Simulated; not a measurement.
# Ba3MgNb2O9, r2SCAN: a self-consistent calculation at fixed positions

Program: an electronic-structure code (development build), plane waves with its own PAW datasets. The cell is strained, with displaced atoms. It was generated, and needn't be a real material.

## Input

Lengths are in Å, energies in eV and positions fractional. Keys for the starting density, mixing and convergence are left out.

```yaml
crystal:
  lattice:
    - [5.847421, 0.037308, 0.018218]
    - [-2.891401, 5.137354, -0.014821]
    - [0.022357, -0.008095, 7.166392]
  atoms:
    - { symbol: Ba, position: [0.31354, 0.654815, 0.677394] }
    - { symbol: Ba, position: [0.644806, 0.322, 0.325898] }
    - { symbol: Ba, position: [0.033482, 0.01212, 0.003363] }
    - { symbol: Mg, position: [0.031082, 0.014615, 0.480702] }
    - { symbol: Nb, position: [0.358911, 0.662928, 0.155584] }
    - { symbol: Nb, position: [0.663039, 0.350275, 0.837159] }
    - { symbol: O, position: [0.462871, 0.007151, 0.016916] }
    - { symbol: O, position: [0.97486, 0.477883, 0.000998] }
    - { symbol: O, position: [0.469203, 0.478491, 0.016216] }
    - { symbol: O, position: [0.164466, 0.36143, 0.327281] }
    - { symbol: O, position: [0.666746, 0.832393, 0.319619] }
    - { symbol: O, position: [0.166036, 0.838203, 0.324967] }
    - { symbol: O, position: [0.318907, 0.17568, 0.685718] }
    - { symbol: O, position: [0.831712, 0.649787, 0.673091] }
    - { symbol: O, position: [0.829317, 0.181913, 0.674085] }
kpoints:
  mp_grid: { grid: [4, 4, 3], shift: [0.0, 0.5, 0.5] }
magnetization:
  spin_polarized: false
scf:
  occupations: { method: fermi_dirac }
  lower_state_search: "off"
hamiltonian:
  pseudopotentials: { kind: paw }
  xc: r2scan
basis:
  ecutwfc: 500
```

## Result

- Free energy: -34086.4688 eV per cell, -2272.4313 eV per atom (its zero depends on the PAW datasets)
- Energy extrapolated to zero smearing: -34086.4688 eV per cell
- Valence electrons: 120
- k-points at the start of the run: 24
- Spin: not polarised

Electrons near each atom are the smooth valence density's integral over a sphere (radii in Å: Ba 1.40, Mg 1.40, Nb 1.40, O 0.95). The spheres may overlap, only waves up to 11 Å⁻¹ are summed, and the values aren't ionic charges.

| Atom | Electrons |
|---|---|
| Ba 1 | 7.35 |
| Ba 2 | 7.37 |
| Ba 3 | 7.42 |
| Mg 4 | 9.46 |
| Nb 5 | 11.94 |
| Nb 6 | 11.69 |
| O 7 | 5.75 |
| O 8 | 5.74 |
| O 9 | 5.91 |
| O 10 | 5.71 |
| O 11 | 5.69 |
| O 12 | 5.70 |
| O 13 | 5.70 |
| O 14 | 5.69 |
| O 15 | 5.65 |

Long-wave Fourier components of the smooth valence density, as the integral over the cell of the density times exp(-iG·r), in electrons:

| h k l | d, Å | Re | Im |
|---|---|---|---|
| 0 0 1 | 7.166 | 5.49 | -2.15 |
| 0 1 0 | 5.156 | -4.10 | -3.34 |
| 1 0 0 | 5.114 | -2.37 | -4.73 |
| 1 -1 0 | 5.059 | 0.48 | -3.15 |
| 0 1 -1 | 4.190 | -24.8 | 2.17 |
| 0 1 1 | 4.181 | 1.55 | -3.44 |
| 1 0 1 | 4.171 | -25.1 | 1.11 |
| 1 0 -1 | 4.154 | -1.36 | -2.60 |
| 1 -1 1 | 4.146 | 3.39 | -2.28 |
| 1 -1 -1 | 4.120 | -23.8 | 0.88 |
| 0 0 2 | 3.583 | -3.67 | -0.41 |
| 1 1 0 | 2.980 | 16.2 | -4.22 |
| 1 -2 0 | 2.947 | 16.6 | -2.97 |
| 0 1 -2 | 2.946 | 0.80 | -3.66 |

This state isn't known to be the ground state.
